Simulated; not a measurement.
# N4GeC, a composed functional: a self-consistent calculation at fixed positions

Program: an electronic-structure code (development build), plane waves with its own PAW datasets. The cell is a crystal's, with a point defect. It was generated, and needn't be a real material.

## Input

Lengths are in Å, energies in eV and positions fractional. Keys for the starting density, mixing and convergence are left out.

```yaml
crystal:
  lattice:
    - [4.38669, 0.000309, 0.000276]
    - [0.000279, 3.967641, -0.00017]
    - [0.000166, -0.000113, 2.633835]
  atoms:
    - { symbol: "N", position: [0.65551, 0.256127, 0.998765] }
    - { symbol: "N", position: [0.342305, 0.758737, 0.017593] }
    - { symbol: "N", position: [0.155893, 0.246678, 0.508674] }
    - { symbol: "N", position: [0.843598, 0.752624, 0.499336] }
    - { symbol: Ge, position: [0.003962, 0.992757, 0.010672] }
    - { symbol: C, position: [0.499357, 0.503311, 0.513762] }
kpoints:
  mp_grid: { grid: [3, 3, 5], shift: [0, 0, 0] }
magnetization:
  spin_polarized: false
scf:
  occupations: { method: fermi_dirac }
hamiltonian:
  pseudopotentials: { kind: paw }
  xc:
    exchange: hjs_pbesol
    correlation: pbesol
    exx: { coeff: 0.234, omega: 0.167 }
basis:
  ecutwfc: 420
```

## Result

The hybrid ran on the mesh above. Its free energy and density were then corrected to a 4×5×7 mesh, by adding the change that a PBEsol run showed between the two meshes.

- Free energy: -6017.0775 eV per cell, -1002.8462 eV per atom (its zero depends on the PAW datasets)
- Valence electrons: 38
- k-points at the start of the run: 23
- Spin: not polarised

Electrons near each atom are the smooth valence density's integral over a sphere (radii in Å: N 1.02, Ge 1.40, C 1.06). The spheres may overlap, only waves up to 11 Å⁻¹ are summed, and the values aren't ionic charges.

| Atom | Electrons |
|---|---|
| N 1 | 4.72 |
| N 2 | 4.82 |
| N 3 | 5.00 |
| N 4 | 5.05 |
| Ge 5 | 16.27 |
| C 6 | 3.60 |

Long-wave Fourier components of the smooth valence density, as its integral over the cell times exp(-iG·r), in electrons:

| h k l | d, Å | Re | Im |
|---|---|---|---|
| 1 0 0 | 4.387 | 8.62 | -0.33 |
| 0 1 0 | 3.968 | 8.51 | 0.58 |
| 1 1 0 | 2.943 | 11.4 | -0.07 |
| 1 -1 0 | 2.942 | 11.7 | -0.90 |
| 0 0 1 | 2.634 | 7.08 | -0.60 |
| 1 0 1 | 2.258 | 3.87 | -0.69 |
| 1 0 -1 | 2.258 | 4.13 | 0.20 |
| 0 1 -1 | 2.194 | 8.65 | 0.98 |
| 0 1 1 | 2.194 | 9.51 | -0.33 |
| 2 0 0 | 2.193 | 5.52 | -0.41 |
| 0 2 0 | 1.984 | 0.16 | 0.99 |
| 1 -1 1 | 1.963 | -0.29 | -0.84 |
| 1 1 1 | 1.963 | 12.6 | -0.61 |
| 1 1 -1 | 1.962 | 12.7 | 0.68 |

This state isn't known to be the ground state.
